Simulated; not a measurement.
# Si4Y4Au4Pb2F2Cl2, r2SCAN: a self-consistent calculation at fixed positions

Program: an electronic-structure code (development build), plane waves with its own PAW datasets. The cell is a stack of two films. It was generated, and needn't be a real material.

## Input

Lengths are in Å, energies in eV and positions fractional. Keys for the starting density, mixing and convergence are left out.

```yaml
crystal:
  lattice:
    - [4.258378, 0.030073, -0.038515]
    - [-0.052968, -7.299694, 0.114113]
    - [-0.110423, -0.185755, 12.297122]
  atoms:
    - { symbol: Si, position: [0.500627, 0.762922, 0.046797] }
    - { symbol: Si, position: [0.94286, 0.739569, 0.36755] }
    - { symbol: Si, position: [0.391347, 0.28919, 0.283964] }
    - { symbol: Si, position: [0.924875, 0.268628, 0.605677] }
    - { symbol: "Y", position: [0.934017, 0.958148, 0.158713] }
    - { symbol: "Y", position: [0.406026, 0.949599, 0.488365] }
    - { symbol: "Y", position: [0.927575, 0.465856, 0.161951] }
    - { symbol: "Y", position: [0.470164, 0.51143, 0.508926] }
    - { symbol: Au, position: [0.460782, 0.251703, 0.063046] }
    - { symbol: Au, position: [0.895447, 0.23109, 0.365282] }
    - { symbol: Au, position: [0.45383, 0.699832, 0.275709] }
    - { symbol: Au, position: [0.941164, 0.711755, 0.572983] }
    - { symbol: Pb, position: [0.067698, 0.764038, 0.909099] }
    - { symbol: Pb, position: [0.604636, 0.366176, 0.725765] }
    - { symbol: F, position: [0.10779, 0.212623, 0.882887] }
    - { symbol: F, position: [0.585833, 0.936935, 0.736239] }
    - { symbol: Cl, position: [0.076254, 0.599388, 0.714333] }
    - { symbol: Cl, position: [0.63116, 0.588009, 0.893861] }
kpoints:
  mp_grid: { grid: [4, 3, 2], shift: [0.0, 0.0, 0.0] }
magnetization:
  spin_polarized: false
scf:
  occupations: { method: fermi_dirac }
  lower_state_search: "off"
hamiltonian:
  pseudopotentials: { kind: paw }
  xc: r2scan
basis:
  ecutwfc: 500
```

## Result

- Free energy: -98274.3009 eV per cell, -5459.6834 eV per atom (its zero depends on the PAW datasets)
- Energy extrapolated to zero smearing: -98274.1659 eV per cell
- Valence electrons: 192
- k-points at the start of the run: 14
- Spin: not polarised

Electrons near each atom are the smooth valence density's integral over a sphere (radii in Å: Si 1.40, Y 1.40, Au 1.40, Pb 1.40, F 0.96, Cl 1.28). The spheres may overlap, only waves up to 11 Å⁻¹ are summed, and the values aren't ionic charges.

| Atom | Electrons |
|---|---|
| Si 1 | 3.45 |
| Si 2 | 3.60 |
| Si 3 | 3.52 |
| Si 4 | 3.54 |
| Y 5 | 8.82 |
| Y 6 | 8.78 |
| Y 7 | 8.90 |
| Y 8 | 9.07 |
| Au 9 | 17.81 |
| Au 10 | 18.05 |
| Au 11 | 18.10 |
| Au 12 | 18.57 |
| Pb 13 | 12.23 |
| Pb 14 | 12.29 |
| F 15 | 6.60 |
| F 16 | 6.62 |
| Cl 17 | 6.87 |
| Cl 18 | 6.51 |

Long-wave Fourier components of the smooth valence density, as its integral over the cell times exp(-iG·r), in electrons:

| h k l | d, Å | Re | Im |
|---|---|---|---|
| 0 0 1 | 12.291 | -9.42 | -11.1 |
| 0 1 0 | 7.297 | -18.7 | 8.74 |
| 0 1 1 | 6.360 | -4.74 | -19.2 |
| 0 1 -1 | 6.192 | 13.0 | -7.27 |
| 0 0 2 | 6.146 | -2.26 | -3.29 |
| 0 1 2 | 4.773 | 9.14 | 5.11 |
| 0 1 -2 | 4.631 | 3.60 | -7.21 |
| 1 0 0 | 4.258 | -1.38 | 10.4 |
| 0 0 3 | 4.097 | 0.12 | 4.34 |
| 1 0 -1 | 4.045 | -4.41 | -14.9 |
| 1 0 1 | 4.001 | -8.22 | -5.05 |
| 1 -1 0 | 3.700 | -1.62 | -12.0 |
| 1 1 0 | 3.655 | 11.2 | 3.36 |
| 0 2 0 | 3.648 | -41.1 | -2.94 |

This state isn't known to be the ground state.
